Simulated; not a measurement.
# Tl3Y3Mg3, r2SCAN: a self-consistent calculation at fixed positions

Program: an electronic-structure code (development build), plane waves with its own PAW datasets. The cell matches entry 7222790 of the Crystallography Open Database, at 1.042 times its volume per atom.

## Input

Lengths are in Å, energies in eV and positions fractional. Keys for the starting density, mixing and convergence are left out.

```yaml
crystal:
  lattice:
    - [7.60846594, 0.0, 0.0]
    - [-3.80423297, 6.58912413, 0.0]
    - [0.0, 0.0, 4.66189616]
  atoms:
    - { symbol: Tl, position: [0.3333, 0.6667, 0.5] }
    - { symbol: Tl, position: [0.6667, 0.3333, 0.5] }
    - { symbol: "Y", position: [0.5712, 0.0, 0.0] }
    - { symbol: "Y", position: [0.4288, 0.4288, 0.0] }
    - { symbol: "Y", position: [0.0, 0.5712, 0.0] }
    - { symbol: Tl, position: [0.0, 0.0, 0.0] }
    - { symbol: Mg, position: [0.2442, 0.0, 0.5] }
    - { symbol: Mg, position: [0.7558, 0.7558, 0.5] }
    - { symbol: Mg, position: [0.0, 0.2442, 0.5] }
kpoints:
  mp_grid: { grid: [3, 3, 4], shift: [0.0, 0.0, 0.0] }
magnetization:
  spin_polarized: false
scf:
  occupations: { method: gaussian, width: 0.0145 }
  lower_state_search: "off"
hamiltonian:
  pseudopotentials: { kind: paw }
  xc: r2scan
basis:
  ecutwfc: 500
```

## Result

- Free energy: -51738.1970 eV per cell, -5748.6886 eV per atom (its zero depends on the PAW datasets)
- Energy extrapolated to zero smearing: -51738.1963 eV per cell
- Valence electrons: 102
- k-points at the start of the run: 12
- Spin: not polarised

Electrons near each atom are the smooth valence density's integral over a sphere (radii in Å: Tl 1.40, Y 1.40, Mg 1.40). The spheres may overlap, only waves up to 11 Å⁻¹ are summed, and the values aren't ionic charges.

| Atom | Electrons |
|---|---|
| Tl 1 | 11.53 |
| Tl 2 | 11.53 |
| Y 3 | 8.73 |
| Y 4 | 8.73 |
| Y 5 | 8.73 |
| Tl 6 | 11.49 |
| Mg 7 | 8.91 |
| Mg 8 | 8.91 |
| Mg 9 | 8.91 |

Long-wave Fourier components of the smooth valence density, as its integral over the cell times exp(-iG·r), in electrons:

| h k l | d, Å | Re | Im |
|---|---|---|---|
| 1 -1 0 | 6.589 | 2.37 | 0.00 |
| 0 1 0 | 6.589 | 2.39 | 0.00 |
| 1 0 0 | 6.589 | 2.39 | 0.00 |
| 0 0 1 | 4.662 | -12.1 | 0.00 |
| 1 -1 1 | 3.806 | 3.71 | 0.00 |
| 1 -1 -1 | 3.806 | 3.71 | 0.00 |
| 0 1 1 | 3.806 | 3.70 | 0.00 |
| 0 1 -1 | 3.806 | 3.70 | 0.00 |
| 1 0 1 | 3.806 | 3.70 | 0.00 |
| 1 0 -1 | 3.806 | 3.70 | 0.00 |
| 1 -2 0 | 3.804 | 11.2 | -4.27 |
| 2 -1 0 | 3.804 | 11.2 | 4.27 |
| 1 1 0 | 3.804 | 11.2 | -4.27 |
| 2 -2 0 | 3.295 | 5.45 | 0.00 |

This state isn't known to be the ground state.
